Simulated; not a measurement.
# S2TlOs2, PBEsol with spin-orbit coupling: a self-consistent calculation at fixed positions

Program: an electronic-structure code (development build), plane waves with its own PAW datasets. The cell is a known structure type with other elements put in, then strained and with its atoms displaced. It was generated, and needn't be a real material.

## Input

Lengths are in Å, energies in eV and positions fractional. Keys for the starting density, mixing and convergence are left out.

```yaml
crystal:
  lattice:
    - [0.054491, 3.691554, -0.037239]
    - [3.920531, 0.054491, -0.003852]
    - [1.994182, 1.937507, -6.695469]
  atoms:
    - { symbol: S, position: [0.35393, 0.346979, 0.30506] }
    - { symbol: S, position: [0.640929, 0.655268, 0.709302] }
    - { symbol: Tl, position: [0.004572, 0.01094, 0.989336] }
    - { symbol: Os, position: [0.740723, 0.267807, 0.486099], spin: 2, spin_axis: [0.27507, 0.26725, -0.92353] }
    - { symbol: Os, position: [0.255792, 0.752956, 0.509751], spin: 2, spin_axis: [0.27507, 0.26725, -0.92353] }
kpoints:
  mp_grid: { grid: [5, 5, 3], shift: [0.0, 0.0, 0.5] }
magnetization:
  noncollinear: true
  spin_orbit: true
scf:
  occupations: { method: fermi_dirac, width: 0.0153 }
hamiltonian:
  pseudopotentials: { kind: paw_fr }
  xc: pbesol
basis:
  ecutwfc: 420
```

## Result

- Free energy: -35659.0064 eV per cell, -7131.8013 eV per atom (its zero depends on the PAW datasets)
- Energy extrapolated to zero smearing: -35659.0061 eV per cell
- Valence electrons: 57
- k-points at the start of the run: 75
- Spin: spinor wavefunctions, with every site's spin moment under 0.01 μB

Electrons near each atom are the smooth valence density's integral over a sphere (radii in Å: S 1.32, Tl 1.40, Os 1.40). The spheres may overlap, only waves up to 11 Å⁻¹ are summed, and the values aren't ionic charges.

| Atom | Electrons |
|---|---|
| S 1 | 5.96 |
| S 2 | 5.73 |
| Tl 3 | 11.16 |
| Os 4 | 15.40 |
| Os 5 | 15.34 |

Long-wave Fourier components of the smooth valence density, as its integral over the cell times exp(-iG·r), in electrons:

| h k l | d, Å | Re | Im |
|---|---|---|---|
| 0 0 1 | 6.674 | -20.0 | 0.50 |
| 0 1 1 | 3.762 | 3.54 | 0.25 |
| 0 1 0 | 3.759 | 3.46 | -0.49 |
| 1 0 1 | 3.575 | 7.01 | 0.47 |
| 1 0 0 | 3.539 | 2.98 | -0.30 |
| 0 0 2 | 3.337 | 22.5 | 2.00 |
| 0 1 2 | 2.943 | 13.1 | -0.08 |
| 0 1 -1 | 2.939 | 13.5 | -0.91 |
| 1 0 2 | 2.868 | 7.48 | 0.23 |
| 1 0 -1 | 2.813 | 10.1 | -0.35 |
| 1 1 1 | 2.726 | -5.85 | 0.33 |
| 1 -1 0 | 2.649 | -5.69 | -0.88 |
| 1 1 2 | 2.537 | 19.4 | -0.13 |
| 1 1 0 | 2.510 | 19.2 | -1.33 |

This state isn't known to be the ground state.
